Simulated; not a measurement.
# Ni2Eu4As4, PBE: a self-consistent calculation at fixed positions

Program: an electronic-structure code (development build), plane waves with its own PAW datasets. The cell is a known structure type with other elements put in, then strained and with its atoms displaced. It was generated, and needn't be a real material.

## Input

Lengths are in Å, energies in eV and positions fractional. Keys for the starting density, mixing and convergence are left out.

```yaml
crystal:
  lattice:
    - [4.281513, 0.117369, -0.100999]
    - [-2.039112, 3.585959, 0.19534]
    - [-0.339847, 0.562759, 14.097418]
  atoms:
    - { symbol: Ni, position: [0.961067, 0.999774, 0.258423] }
    - { symbol: Ni, position: [0.000546, 0.020231, 0.754647] }
    - { symbol: Eu, position: [0.357242, 0.719735, 0.611352] }
    - { symbol: Eu, position: [0.712095, 0.32217, 0.123905] }
    - { symbol: Eu, position: [0.363874, 0.729902, 0.873866] }
    - { symbol: Eu, position: [0.714859, 0.367235, 0.389869] }
    - { symbol: As, position: [0.01379, 0.978753, 0.998902] }
    - { symbol: As, position: [0.993438, 0.005681, 0.49543] }
    - { symbol: As, position: [0.326959, 0.688755, 0.245999] }
    - { symbol: As, position: [0.69417, 0.328345, 0.75691] }
kpoints:
  mp_grid: { grid: [5, 5, 2], shift: [0.0, 0.0, 0.0] }
magnetization:
  spin_polarized: true
scf:
  occupations: { method: fermi_dirac }
hamiltonian:
  pseudopotentials: { kind: paw }
  xc: pbe
basis:
  ecutwfc: 420
```

## Result

- Free energy: -66178.2620 eV per cell, -6617.8262 eV per atom (its zero depends on the PAW datasets)
- Energy extrapolated to zero smearing: -66177.9901 eV per cell
- Valence electrons: 164
- k-points at the start of the run: 26
- Spin: collinear
- Total spin moment of the cell: about 25.0 μB

Electrons near each atom are the smooth valence density's integral over a sphere (radii in Å: Ni 1.38, Eu 1.40, As 1.40). The spheres may overlap, only waves up to 11 Å⁻¹ are summed, and the values aren't ionic charges. The spin moments are the program's own, from other spheres that don't overlap.

| Atom | Electrons | Spin moment, μB |
|---|---|---|
| Ni 1 | 17.70 | -0.35 |
| Ni 2 | 17.75 | -0.34 |
| Eu 3 | 14.82 | 6.46 |
| Eu 4 | 14.85 | 6.39 |
| Eu 5 | 14.88 | 6.37 |
| Eu 6 | 14.87 | 6.39 |
| As 7 | 14.11 | -0.22 |
| As 8 | 14.32 | -0.14 |
| As 9 | 14.30 | -0.09 |
| As 10 | 14.41 | -0.07 |

Long-wave Fourier components of the smooth valence density, as its integral over the cell times exp(-iG·r), in electrons:

| h k l | d, Å | Re | Im |
|---|---|---|---|
| 0 0 1 | 14.050 | -1.39 | -0.05 |
| 0 0 2 | 7.025 | -28.4 | 4.26 |
| 0 0 3 | 4.684 | -6.99 | -1.44 |
| 1 0 0 | 3.780 | 23.3 | 8.50 |
| 1 0 -1 | 3.653 | -9.98 | 3.43 |
| 1 0 1 | 3.648 | 8.93 | -6.14 |
| 0 1 0 | 3.631 | 26.5 | 3.56 |
| 1 -1 0 | 3.592 | 6.70 | 4.55 |
| 0 1 1 | 3.587 | -2.95 | 4.72 |
| 1 -1 -1 | 3.552 | 1.42 | -2.37 |
| 0 0 4 | 3.513 | 30.4 | -4.27 |
| 0 1 -1 | 3.448 | 6.79 | -3.99 |
| 1 -1 1 | 3.413 | -5.04 | -2.21 |
| 0 1 2 | 3.339 | -0.02 | 3.54 |

This state isn't known to be the ground state.
